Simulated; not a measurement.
# PtCu3, a composed functional: a self-consistent calculation at fixed positions

Program: an electronic-structure code (development build), plane waves with its own PAW datasets. The cell is a known structure type with other elements put in, at an estimated volume. It was generated, and needn't be a real material.

## Input

Lengths are in Å, energies in eV and positions fractional. Keys for the starting density, mixing and convergence are left out.

```yaml
crystal:
  lattice:
    - [4.028596, 0.0, 0.0]
    - [0.0, 4.028596, 0.0]
    - [0.0, 0.0, 4.028596]
  atoms:
    - { symbol: Pt, position: [0.0, 0.0, 0.0] }
    - { symbol: Cu, position: [0.5, 0.0, 0.0] }
    - { symbol: Cu, position: [0.0, 0.5, 0.0] }
    - { symbol: Cu, position: [0.0, 0.0, 0.5] }
kpoints:
  mp_grid: { grid: [5, 5, 5], shift: [0.0, 0.0, 0.0] }
magnetization:
  spin_polarized: false
scf:
  occupations: { method: fermi_dirac }
  lower_state_search: "off"
hamiltonian:
  pseudopotentials: { kind: paw }
  xc: { exchange: { pbe: 0.12, rpw86: 0.88 }, correlation: pbe }
basis:
  ecutwfc: 420
```

## Result

- Free energy: -32529.8178 eV per cell, -8132.4544 eV per atom (its zero depends on the PAW datasets)
- Energy extrapolated to zero smearing: -32529.7650 eV per cell
- Valence electrons: 75
- k-points at the start of the run: 10
- Spin: not polarised

Electrons near each atom are the smooth valence density's integral over a sphere (radii in Å: Pt 1.40, Cu 1.40). The spheres may overlap, only waves up to 11 Å⁻¹ are summed, and the values aren't ionic charges.

| Atom | Electrons |
|---|---|
| Pt 1 | 19.39 |
| Cu 2 | 19.88 |
| Cu 3 | 19.88 |
| Cu 4 | 19.88 |

Long-wave Fourier components of the smooth valence density, as its integral over the cell times exp(-iG·r), in electrons:

| h k l | d, Å | Re | Im |
|---|---|---|---|
| 0 0 1 | 4.029 | 29.6 | 0.00 |
| 0 1 0 | 4.029 | 29.6 | 0.00 |
| 1 0 0 | 4.029 | 29.6 | 0.00 |
| 0 1 1 | 2.849 | -3.86 | 0.00 |
| 0 1 -1 | 2.849 | -3.86 | 0.00 |
| 1 0 1 | 2.849 | -3.86 | 0.00 |
| 1 0 -1 | 2.849 | -3.86 | 0.00 |
| 1 1 0 | 2.849 | -3.86 | 0.00 |
| 1 -1 0 | 2.849 | -3.86 | 0.00 |
| 1 1 1 | 2.326 | -29.9 | 0.00 |
| 1 1 -1 | 2.326 | -29.9 | 0.00 |
| 1 -1 1 | 2.326 | -29.9 | 0.00 |
| 1 -1 -1 | 2.326 | -29.9 | 0.00 |
| 0 0 2 | 2.014 | 40.8 | 0.00 |

This state isn't known to be the ground state.
